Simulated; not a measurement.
# Ca6As6, a composed functional: a self-consistent calculation at fixed positions

Program: an electronic-structure code (development build), plane waves with its own PAW datasets. The cell is strained, with displaced atoms. It was generated, and needn't be a real material.

## Input

Lengths are in Å, energies in eV and positions fractional. Keys for the starting density, mixing and convergence are left out.

```yaml
crystal:
  lattice:
    - [7.610043, -0.06292, -0.05364]
    - [-3.859511, 6.696253, -0.12095]
    - [-0.040418, -0.128569, 5.978979]
  atoms:
    - { symbol: Ca, position: [0.615484, 0.989077, 0.547224] }
    - { symbol: Ca, position: [0.368499, 0.287166, 0.483516] }
    - { symbol: Ca, position: [0.035183, 0.634672, 0.528145] }
    - { symbol: As, position: [0.940245, 0.961509, 0.326025] }
    - { symbol: As, position: [0.02014, 0.015493, 0.729528] }
    - { symbol: As, position: [0.265513, 0.641026, 0.209625] }
    - { symbol: As, position: [0.31019, 0.663328, 0.841532] }
    - { symbol: As, position: [0.655834, 0.333436, 0.21593] }
    - { symbol: As, position: [0.674466, 0.367698, 0.798117] }
    - { symbol: Ca, position: [0.324351, 0.052913, 0.982479] }
    - { symbol: Ca, position: [0.681381, 0.677599, 0.033553] }
    - { symbol: Ca, position: [0.965456, 0.268752, 0.977181] }
kpoints:
  mp_grid: { grid: [3, 3, 3], shift: [0.0, 0.5, 0.0] }
magnetization:
  spin_polarized: false
scf:
  occupations: { method: fermi_dirac, width: 0.1271 }
  lower_state_search: "off"
hamiltonian:
  pseudopotentials: { kind: paw }
  xc: { exchange: r2scan, correlation: pbesol }
basis:
  ecutwfc: 500
```

## Result

- Free energy: -40184.4882 eV per cell, -3348.7073 eV per atom (its zero depends on the PAW datasets)
- Energy extrapolated to zero smearing: -40184.4666 eV per cell
- Valence electrons: 150
- k-points at the start of the run: 14
- Spin: not polarised

Electrons near each atom are the smooth valence density's integral over a sphere (radii in Å: Ca 1.40, As 1.40). The spheres may overlap, only waves up to 11 Å⁻¹ are summed, and the values aren't ionic charges.

| Atom | Electrons |
|---|---|
| Ca 1 | 8.40 |
| Ca 2 | 8.54 |
| Ca 3 | 8.54 |
| As 4 | 14.23 |
| As 5 | 14.35 |
| As 6 | 14.37 |
| As 7 | 14.40 |
| As 8 | 14.32 |
| As 9 | 14.33 |
| Ca 10 | 8.60 |
| Ca 11 | 8.55 |
| Ca 12 | 8.55 |

Long-wave Fourier components of the smooth valence density, as the integral over the cell of the density times exp(-iG·r), in electrons:

| h k l | d, Å | Re | Im |
|---|---|---|---|
| 0 1 0 | 6.659 | -0.83 | -2.51 |
| 1 -1 0 | 6.655 | -2.40 | -6.82 |
| 1 0 0 | 6.559 | 3.21 | -0.09 |
| 0 0 1 | 5.974 | 9.94 | 2.66 |
| 0 1 -1 | 4.547 | -17.4 | -4.65 |
| 1 0 -1 | 4.493 | -12.1 | -4.01 |
| 1 -1 1 | 4.466 | -6.94 | 2.90 |
| 1 -1 -1 | 4.425 | -8.63 | 3.51 |
| 0 1 1 | 4.353 | -10.5 | 4.53 |
| 1 0 1 | 4.344 | -5.72 | 0.11 |
| 1 -2 0 | 3.863 | 59.4 | 9.90 |
| 1 1 0 | 3.807 | 44.1 | 9.20 |
| 2 -1 0 | 3.804 | 40.9 | 21.6 |
| 0 2 0 | 3.330 | 1.39 | -6.83 |

This state isn't known to be the ground state.
